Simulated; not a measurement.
# Bi4S4Br4, a composed functional: a self-consistent calculation at fixed positions

Program: an electronic-structure code (development build), plane waves with its own PAW datasets. The cell is a slab in vacuum. It was generated, and needn't be a real material.

## Input

Lengths are in Å, energies in eV and positions fractional. Keys for the starting density, mixing and convergence are left out.

```yaml
crystal:
  lattice:
    - [10.636614, 0.0, 0.0]
    - [0.190977, 8.28519, 0.0]
    - [0.0, 0.0, 20.06081362]
  atoms:
    - { symbol: Bi, position: [0.101907, 0.146371, 0.44290833] }
    - { symbol: Bi, position: [0.805511, 0.862242, 0.48889116] }
    - { symbol: Bi, position: [0.309017, 0.647113, 0.48813481] }
    - { symbol: Bi, position: [0.607902, 0.361858, 0.44468672] }
    - { symbol: S, position: [0.029167, 0.792123, 0.42495347] }
    - { symbol: S, position: [0.890066, 0.2081, 0.50493812] }
    - { symbol: S, position: [0.391313, 0.299089, 0.50541769] }
    - { symbol: S, position: [0.52259, 0.69291, 0.42371163] }
    - { symbol: Br, position: [0.703282, 0.487111, 0.5753618] }
    - { symbol: Br, position: [0.083408, 0.527459, 0.54569828] }
    - { symbol: Br, position: [0.58478, 0.978074, 0.54858381] }
    - { symbol: Br, position: [0.207143, 0.030402, 0.57628837] }
kpoints:
  mp_grid: { grid: [2, 2, 1], shift: [0.0, 0.5, 0.0] }
magnetization:
  spin_polarized: false
scf:
  occupations: { method: gaussian, width: 0.0272 }
  lower_state_search: "off"
hamiltonian:
  pseudopotentials: { kind: paw }
  xc: { exchange: { rpw86: 0.59, b88: 0.41 }, correlation: pbe }
efield:
  axis: 3
  dipole_correction: true
  amplitude: 0.022
basis:
  ecutwfc: 420
```

## Result

- Free energy: -64742.5391 eV per cell, -5395.2116 eV per atom (its zero depends on the PAW datasets)
- Energy extrapolated to zero smearing: -64742.5391 eV per cell
- Valence electrons: 112
- k-points at the start of the run: 2
- Spin: not polarised

Electrons near each atom are the smooth valence density's integral over a sphere (radii in Å: Bi 1.40, S 1.32, Br 1.40). The spheres may overlap, only waves up to 11 Å⁻¹ are summed, and the values aren't ionic charges.

| Atom | Electrons |
|---|---|
| Bi 1 | 12.54 |
| Bi 2 | 12.50 |
| Bi 3 | 12.51 |
| Bi 4 | 12.54 |
| S 5 | 5.04 |
| S 6 | 5.05 |
| S 7 | 5.03 |
| S 8 | 5.11 |
| Br 9 | 5.90 |
| Br 10 | 5.97 |
| Br 11 | 5.98 |
| Br 12 | 5.89 |

Long-wave Fourier components of the smooth valence density, as its integral over the cell times exp(-iG·r), in electrons:

| h k l | d, Å | Re | Im |
|---|---|---|---|
| 0 0 1 | 20.061 | -105 | -6.80 |
| 1 0 0 | 10.634 | -0.14 | 0.30 |
| 0 0 2 | 10.030 | 84.5 | 12.4 |
| 1 0 1 | 9.395 | 0.03 | -0.61 |
| 1 0 -1 | 9.395 | 0.24 | -0.06 |
| 0 1 0 | 8.285 | -0.74 | 0.30 |
| 0 1 1 | 7.658 | 0.57 | 0.01 |
| 0 1 -1 | 7.658 | 0.82 | -0.81 |
| 1 0 2 | 7.297 | 0.05 | 0.89 |
| 1 0 -2 | 7.297 | -0.30 | -0.05 |
| 0 0 3 | 6.687 | -58.0 | -15.9 |
| 1 1 0 | 6.610 | 16.8 | 0.33 |
| 1 -1 0 | 6.464 | 16.3 | 1.91 |
| 0 1 2 | 6.388 | 0.20 | 0.14 |

This state isn't known to be the ground state.
